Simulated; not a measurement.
# LuBi2O4Ca, PBE: a self-consistent calculation at fixed positions

Program: an electronic-structure code (development build), plane waves with its own PAW datasets. The cell is a known structure type with other elements put in, at an estimated volume. It was generated, and needn't be a real material.

## Input

Lengths are in Å, energies in eV and positions fractional. Keys for the starting density, mixing and convergence are left out.

```yaml
crystal:
  lattice:
    - [3.800866, 0.0, 0.0]
    - [0.0, 3.800866, 0.0]
    - [0.0, 0.0, 9.025176]
  atoms:
    - { symbol: Lu, position: [0.0, 0.0, 0.0] }
    - { symbol: Bi, position: [0.5, 0.5, 0.7293] }
    - { symbol: Bi, position: [0.5, 0.5, 0.2707] }
    - { symbol: O, position: [0.5, 0.0, 0.854] }
    - { symbol: O, position: [0.0, 0.5, 0.854] }
    - { symbol: O, position: [0.5, 0.0, 0.146] }
    - { symbol: O, position: [0.0, 0.5, 0.146] }
    - { symbol: Ca, position: [0.0, 0.0, 0.5] }
kpoints:
  mp_grid: { grid: [5, 5, 2], shift: [0.5, 0.5, 0.5] }
magnetization:
  spin_polarized: false
scf:
  occupations: { method: fermi_dirac }
  lower_state_search: "off"
hamiltonian:
  pseudopotentials: { kind: paw }
  xc: pbe
basis:
  ecutwfc: 420
```

## Result

- Free energy: -43613.8221 eV per cell, -5451.7278 eV per atom (its zero depends on the PAW datasets)
- Energy extrapolated to zero smearing: -43613.7529 eV per cell
- Valence electrons: 89
- k-points at the start of the run: 6
- Spin: not polarised

Electrons near each atom are the smooth valence density's integral over a sphere (radii in Å: Lu 1.40, Bi 1.40, O 0.95, Ca 1.40). The spheres may overlap, only waves up to 11 Å⁻¹ are summed, and the values aren't ionic charges.

| Atom | Electrons |
|---|---|
| Lu 1 | 23.06 |
| Bi 2 | 12.92 |
| Bi 3 | 12.92 |
| O 4 | 5.72 |
| O 5 | 5.72 |
| O 6 | 5.72 |
| O 7 | 5.72 |
| Ca 8 | 8.49 |

Long-wave Fourier components of the smooth valence density, as its integral over the cell times exp(-iG·r), in electrons:

| h k l | d, Å | Re | Im |
|---|---|---|---|
| 0 0 1 | 9.025 | 25.2 | 0.00 |
| 0 0 2 | 4.513 | 1.55 | 0.00 |
| 0 1 0 | 3.801 | 6.58 | 0.00 |
| 1 0 0 | 3.801 | 6.58 | 0.00 |
| 0 1 1 | 3.503 | 14.9 | 0.00 |
| 0 1 -1 | 3.503 | 14.9 | 0.00 |
| 1 0 1 | 3.503 | 14.9 | 0.00 |
| 1 0 -1 | 3.503 | 14.9 | 0.00 |
| 0 0 3 | 3.008 | 0.94 | 0.00 |
| 0 1 2 | 2.907 | 37.0 | 0.00 |
| 0 1 -2 | 2.907 | 37.0 | 0.00 |
| 1 0 2 | 2.907 | 37.0 | 0.00 |
| 1 0 -2 | 2.907 | 37.0 | 0.00 |
| 1 1 0 | 2.688 | 18.1 | 0.00 |

This state isn't known to be the ground state.
